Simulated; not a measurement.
# Tl2Au2P2Cd6, a composed functional: a self-consistent calculation at fixed positions

Program: an electronic-structure code (development build), plane waves with its own PAW datasets. The cell is a known structure type with other elements put in, at an estimated volume. It was generated, and needn't be a real material.

## Input

Lengths are in Å, energies in eV and positions fractional. Keys for the starting density, mixing and convergence are left out.

```yaml
crystal:
  lattice:
    - [5.979496, 3.501476, 0.0]
    - [5.979496, -3.501476, 0.0]
    - [-1.892183, -3.501476, -7.028916]
  atoms:
    - { symbol: Tl, position: [0.0527, 0.28499, 0.76771] }
    - { symbol: Tl, position: [0.9473, 0.71501, 0.23229] }
    - { symbol: Au, position: [0.2386, 0.7614, 0.0] }
    - { symbol: Au, position: [0.7614, 0.2386, 0.0] }
    - { symbol: P, position: [0.3787, 0.0303, 0.3484] }
    - { symbol: P, position: [0.6213, 0.9697, 0.6516] }
    - { symbol: Cd, position: [0.42261, 0.2355, 0.18711] }
    - { symbol: Cd, position: [0.57739, 0.7645, 0.81289] }
    - { symbol: Cd, position: [0.99352, 0.80697, 0.67271] }
    - { symbol: Cd, position: [0.52032, 0.67919, 0.32729] }
    - { symbol: Cd, position: [0.00648, 0.19303, 0.32729] }
    - { symbol: Cd, position: [0.47968, 0.32081, 0.67271] }
kpoints:
  mp_grid: { grid: [4, 3, 3], shift: [0.5, 0.0, 0.5] }
magnetization:
  spin_polarized: false
scf:
  occupations: { method: fermi_dirac }
  lower_state_search: "off"
hamiltonian:
  pseudopotentials: { kind: paw }
  xc:
    exchange: { pbe: { weight: 1.0, kappa: 0.55, mu: 0.1065 } }
    correlation: lda
basis:
  ecutwfc: 420
```

## Result

- Free energy: -99553.3957 eV per cell, -8296.1163 eV per atom (its zero depends on the PAW datasets)
- Energy extrapolated to zero smearing: -99553.3287 eV per cell
- Valence electrons: 194
- k-points at the start of the run: 18
- Spin: not polarised

Electrons near each atom are the smooth valence density's integral over a sphere (radii in Å: Tl 1.40, Au 1.40, P 1.39, Cd 1.40). The spheres may overlap, only waves up to 11 Å⁻¹ are summed, and the values aren't ionic charges.

| Atom | Electrons |
|---|---|
| Tl 1 | 11.22 |
| Tl 2 | 11.22 |
| Au 3 | 18.03 |
| Au 4 | 18.03 |
| P 5 | 5.59 |
| P 6 | 5.59 |
| Cd 7 | 18.92 |
| Cd 8 | 18.92 |
| Cd 9 | 19.11 |
| Cd 10 | 19.11 |
| Cd 11 | 19.11 |
| Cd 12 | 19.11 |

Long-wave Fourier components of the smooth valence density, as its integral over the cell times exp(-iG·r), in electrons:

| h k l | d, Å | Re | Im |
|---|---|---|---|
| 0 0 1 | 7.029 | 12.2 | 0.00 |
| 0 1 0 | 5.798 | 5.51 | 0.00 |
| 1 0 -1 | 5.798 | 5.51 | 0.00 |
| 1 1 0 | 5.774 | 18.4 | 0.00 |
| 1 0 0 | 5.259 | -13.6 | 0.00 |
| 0 1 1 | 5.259 | -13.7 | 0.00 |
| 1 1 -1 | 5.169 | 34.2 | 0.00 |
| 1 1 1 | 3.983 | -1.30 | 0.00 |
| 1 0 -2 | 3.958 | 14.1 | 0.00 |
| 0 1 -1 | 3.958 | 14.1 | 0.00 |
| 0 0 2 | 3.514 | -44.7 | 0.00 |
| 1 -1 -1 | 3.502 | -34.6 | 0.00 |
| 1 0 1 | 3.470 | -12.5 | 0.00 |
| 0 1 2 | 3.470 | -12.5 | 0.00 |

This state isn't known to be the ground state.
